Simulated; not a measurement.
# K4F7CrO2Se2, r2SCAN: a self-consistent calculation at fixed positions

Program: an electronic-structure code (development build), plane waves with its own PAW datasets. The cell is a crystal's, with a point defect. It was generated, and needn't be a real material.

## Input

Lengths are in Å, energies in eV and positions fractional. Keys for the starting density, mixing and convergence are left out.

```yaml
crystal:
  lattice:
    - [6.423784, 0.00407, 0.036185]
    - [3.207374, -7.150823, 0.05164]
    - [-0.03743, 0.031259, -6.641785]
  atoms:
    - { symbol: K, position: [0.579149, 0.845882, 0.743568] }
    - { symbol: K, position: [0.423728, 0.154812, 0.241872] }
    - { symbol: F, position: [0.653551, 0.220085, 0.544581] }
    - { symbol: F, position: [0.343134, 0.78269, 0.030787] }
    - { symbol: F, position: [0.880467, 0.785213, 0.454924] }
    - { symbol: F, position: [0.133014, 0.214791, 0.951171] }
    - { symbol: F, position: [0.34234, 0.779069, 0.459338] }
    - { symbol: F, position: [0.662228, 0.214364, 0.946795] }
    - { symbol: F, position: [0.125623, 0.20956, 0.554306] }
    - { symbol: Cr, position: [0.870567, 0.789118, 0.054563] }
    - { symbol: O, position: [0.764175, 0.455965, 0.748554] }
    - { symbol: O, position: [0.227787, 0.542447, 0.257086] }
    - { symbol: K, position: [0.255273, 0.493737, 0.753858] }
    - { symbol: K, position: [0.75673, 0.49927, 0.25165] }
    - { symbol: Se, position: [0.8956, 0.220616, 0.738985] }
    - { symbol: Se, position: [0.104812, 0.792535, 0.241721] }
kpoints:
  mp_grid: { grid: [3, 3, 3], shift: [0.5, 0.5, 0.5] }
magnetization:
  spin_polarized: false
scf:
  occupations: { method: fermi_dirac }
  lower_state_search: "off"
hamiltonian:
  pseudopotentials: { kind: paw }
  xc: r2scan
basis:
  ecutwfc: 500
```

## Result

- Free energy: -27311.4873 eV per cell, -1706.9680 eV per atom (its zero depends on the PAW datasets)
- Energy extrapolated to zero smearing: -27311.3785 eV per cell
- Valence electrons: 143
- k-points at the start of the run: 14
- Spin: not polarised

Electrons near each atom are the smooth valence density's integral over a sphere (radii in Å: K 1.40, F 0.96, Cr 1.40, O 0.95, Se 1.40). The spheres may overlap, only waves up to 11 Å⁻¹ are summed, and the values aren't ionic charges.

| Atom | Electrons |
|---|---|
| K 1 | 7.87 |
| K 2 | 7.83 |
| F 3 | 6.70 |
| F 4 | 6.69 |
| F 5 | 6.70 |
| F 6 | 6.69 |
| F 7 | 6.70 |
| F 8 | 6.69 |
| F 9 | 6.72 |
| Cr 10 | 13.69 |
| O 11 | 5.71 |
| O 12 | 5.61 |
| K 13 | 7.80 |
| K 14 | 7.80 |
| Se 15 | 15.73 |
| Se 16 | 16.05 |

Long-wave Fourier components of the smooth valence density, as its integral over the cell times exp(-iG·r), in electrons:

| h k l | d, Å | Re | Im |
|---|---|---|---|
| 0 1 0 | 7.153 | 1.71 | 5.45 |
| 0 0 1 | 6.641 | 5.12 | -1.06 |
| 1 0 0 | 5.863 | 18.3 | 3.70 |
| 1 1 0 | 5.857 | 11.8 | 4.50 |
| 0 1 -1 | 4.890 | -32.2 | 6.96 |
| 0 1 1 | 4.844 | 35.6 | 4.35 |
| 1 1 -1 | 4.424 | -26.7 | 3.88 |
| 1 0 -1 | 4.409 | 20.8 | 4.69 |
| 1 0 1 | 4.381 | -15.0 | -0.64 |
| 1 1 1 | 4.362 | 20.0 | 5.95 |
| 1 -1 0 | 3.831 | -12.6 | -3.22 |
| 1 2 0 | 3.826 | -22.8 | -0.09 |
| 0 2 0 | 3.576 | -52.0 | 4.25 |
| 1 2 -1 | 3.336 | -37.2 | 0.70 |

This state isn't known to be the ground state.
